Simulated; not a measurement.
# FeAlF5, PBE with spin-orbit coupling: a self-consistent calculation at fixed positions

Program: an electronic-structure code (development build), plane waves with its own PAW datasets. The cell is strained, with displaced atoms. It was generated, and needn't be a real material.

## Input

Lengths are in Å, energies in eV and positions fractional. Keys for the starting density, mixing and convergence are left out.

```yaml
crystal:
  lattice:
    - [-0.060312, -0.041978, 3.557839]
    - [3.703549, -3.12272, 1.752543]
    - [3.756997, 3.1145, -1.878493]
  atoms:
    - { symbol: Fe, position: [0.045045, 0.970167, 0.00027], spin: 4, spin_axis: [0.13322, 0.5108, 0.84932] }
    - { symbol: Al, position: [0.001478, 0.489915, 0.444182] }
    - { symbol: F, position: [0.055885, 0.728001, 0.728759] }
    - { symbol: F, position: [0.927901, 0.295646, 0.237944] }
    - { symbol: F, position: [0.443162, 0.50394, 0.470698] }
    - { symbol: F, position: [0.725784, 0.771181, 0.197535] }
    - { symbol: F, position: [0.354626, 0.196059, 0.807388] }
kpoints:
  mp_grid: { grid: [6, 4, 4], shift: [0.5, 0.0, 0.0] }
magnetization:
  noncollinear: true
  spin_orbit: true
scf:
  occupations: { method: fermi_dirac }
hamiltonian:
  pseudopotentials: { kind: paw_fr }
  xc: pbe
basis:
  ecutwfc: 420
```

## Result

- Free energy: -9063.4350 eV per cell, -1294.7764 eV per atom (its zero depends on the PAW datasets)
- Energy extrapolated to zero smearing: -9063.4100 eV per cell
- Valence electrons: 54
- k-points at the start of the run: 96
- Spin: spinor wavefunctions
- Total spin moment of the cell: about (-3.9, 0.3, 1.0) μB

Electrons near each atom are the smooth valence density's integral over a sphere (radii in Å: Fe 1.40, Al 1.40, F 0.96). The spheres may overlap, only waves up to 11 Å⁻¹ are summed, and the values aren't ionic charges. The spin moments are the program's own, under a smooth weight round each atom that overlaps its neighbours', so an atom can show some of a neighbour's spin and they needn't add up to the total.

| Atom | Electrons | Spin moment (x, y, z), μB |
|---|---|---|
| Fe 1 | 15.20 | -3.36, 0.26, 0.86 |
| Al 2 | 6.95 | -0.02, 0.00, 0.01 |
| F 3 | 6.75 | -0.26, 0.02, 0.07 |
| F 4 | 6.88 | -0.11, 0.01, 0.03 |
| F 5 | 6.89 | -0.01, 0.00, 0.00 |
| F 6 | 6.85 | -0.19, 0.01, 0.05 |
| F 7 | 6.72 | -0.17, 0.01, 0.04 |

Long-wave Fourier components of the smooth valence density, as its integral over the cell times exp(-iG·r), in electrons:

| h k l | d, Å | Re | Im |
|---|---|---|---|
| 0 1 0 | 4.771 | 5.78 | 3.09 |
| 0 0 1 | 4.758 | 9.91 | -1.69 |
| 0 1 1 | 3.729 | 19.1 | 4.33 |
| 1 0 -1 | 3.252 | 0.53 | 0.94 |
| 1 1 0 | 3.168 | 7.52 | 2.37 |
| 1 1 -1 | 3.116 | 15.2 | -3.25 |
| 0 1 -1 | 3.097 | 18.7 | -2.29 |
| 1 0 0 | 3.053 | 12.1 | -3.55 |
| 1 0 -2 | 2.425 | -6.33 | -1.00 |
| 1 -1 -1 | 2.398 | -6.00 | -4.80 |
| 0 2 0 | 2.386 | -2.82 | 2.97 |
| 0 0 2 | 2.379 | -2.34 | 0.10 |
| 1 2 0 | 2.358 | -4.66 | 0.38 |
| 1 1 1 | 2.328 | -8.03 | -3.19 |

This state isn't known to be the ground state.
